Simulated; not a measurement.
# Li4Fe2Si2O8, r2SCAN: a self-consistent calculation at fixed positions

Program: an electronic-structure code (development build), plane waves with its own PAW datasets. The cell is a slab in vacuum. It was generated, and needn't be a real material.

## Input

Lengths are in Å, energies in eV and positions fractional. Keys for the starting density, mixing and convergence are left out.

```yaml
crystal:
  lattice:
    - [5.029486, 0.0, 0.0]
    - [0.6156, 6.123791, 0.0]
    - [0.0, 0.0, 21.55365228]
  atoms:
    - { symbol: Li, position: [0.010436, 0.223135, 0.51345478] }
    - { symbol: Li, position: [0.48268, 0.280707, 0.60563528] }
    - { symbol: Li, position: [0.043991, 0.762984, 0.52611251] }
    - { symbol: Li, position: [0.53839, 0.716112, 0.60295547] }
    - { symbol: Fe, position: [0.993962, 0.49327, 0.39436472] }
    - { symbol: Fe, position: [0.493908, 0.986237, 0.48645568] }
    - { symbol: Si, position: [0.026876, 0.979683, 0.40063973] }
    - { symbol: Si, position: [0.503024, 0.476234, 0.48465745] }
    - { symbol: O, position: [0.922064, 0.21263, 0.59977038] }
    - { symbol: O, position: [0.393158, 0.288184, 0.51318492] }
    - { symbol: O, position: [0.903195, 0.787321, 0.60233749] }
    - { symbol: O, position: [0.406504, 0.700645, 0.51466508] }
    - { symbol: O, position: [0.924537, 0.980877, 0.46835569] }
    - { symbol: O, position: [0.440752, 0.489333, 0.40534568] }
    - { symbol: O, position: [0.853377, 0.504186, 0.48264008] }
    - { symbol: O, position: [0.345521, 0.978637, 0.39475605] }
kpoints:
  mp_grid: { grid: [4, 3, 1], shift: [0.0, 0.0, 0.0] }
magnetization:
  spin_polarized: false
scf:
  occupations: { method: cold, width: 0.1014 }
  lower_state_search: "off"
hamiltonian:
  pseudopotentials: { kind: paw }
  xc: r2scan
efield:
  axis: 3
  dipole_correction: true
  amplitude: 0.166
basis:
  ecutwfc: 500
```

## Result

- Free energy: -15612.3830 eV per cell, -975.7739 eV per atom (its zero depends on the PAW datasets)
- Energy extrapolated to zero smearing: -15612.3888 eV per cell
- Valence electrons: 100
- k-points at the start of the run: 7
- Spin: not polarised

Electrons near each atom are the smooth valence density's integral over a sphere (radii in Å: Li 1.40, Fe 1.40, Si 1.40, O 0.95). The spheres may overlap, only waves up to 11 Å⁻¹ are summed, and the values aren't ionic charges.

| Atom | Electrons |
|---|---|
| Li 1 | 3.93 |
| Li 2 | 2.55 |
| Li 3 | 4.22 |
| Li 4 | 2.89 |
| Fe 5 | 14.95 |
| Fe 6 | 15.49 |
| Si 7 | 5.46 |
| Si 8 | 7.50 |
| O 9 | 5.36 |
| O 10 | 6.01 |
| O 11 | 5.41 |
| O 12 | 5.95 |
| O 13 | 5.89 |
| O 14 | 5.64 |
| O 15 | 5.73 |
| O 16 | 5.70 |

Long-wave Fourier components of the smooth valence density, as its integral over the cell times exp(-iG·r), in electrons:

| h k l | d, Å | Re | Im |
|---|---|---|---|
| 0 0 1 | 21.554 | -88.8 | -10.2 |
| 0 0 2 | 10.777 | 60.4 | 16.4 |
| 0 0 3 | 7.185 | -27.2 | -16.5 |
| 0 1 0 | 6.124 | -0.75 | 1.79 |
| 0 1 1 | 5.891 | -1.00 | 4.68 |
| 0 1 -1 | 5.891 | -1.05 | -7.99 |
| 0 0 4 | 5.388 | 2.41 | 11.7 |
| 0 1 2 | 5.324 | 5.58 | -8.17 |
| 0 1 -2 | 5.324 | 5.67 | 10.8 |
| 1 0 0 | 5.004 | 0.97 | -0.97 |
| 1 0 1 | 4.875 | -4.03 | -0.70 |
| 1 0 -1 | 4.875 | 7.81 | 2.70 |
| 0 1 3 | 4.660 | -11.0 | 6.72 |
| 0 1 -3 | 4.660 | -11.2 | -8.64 |

This state isn't known to be the ground state.
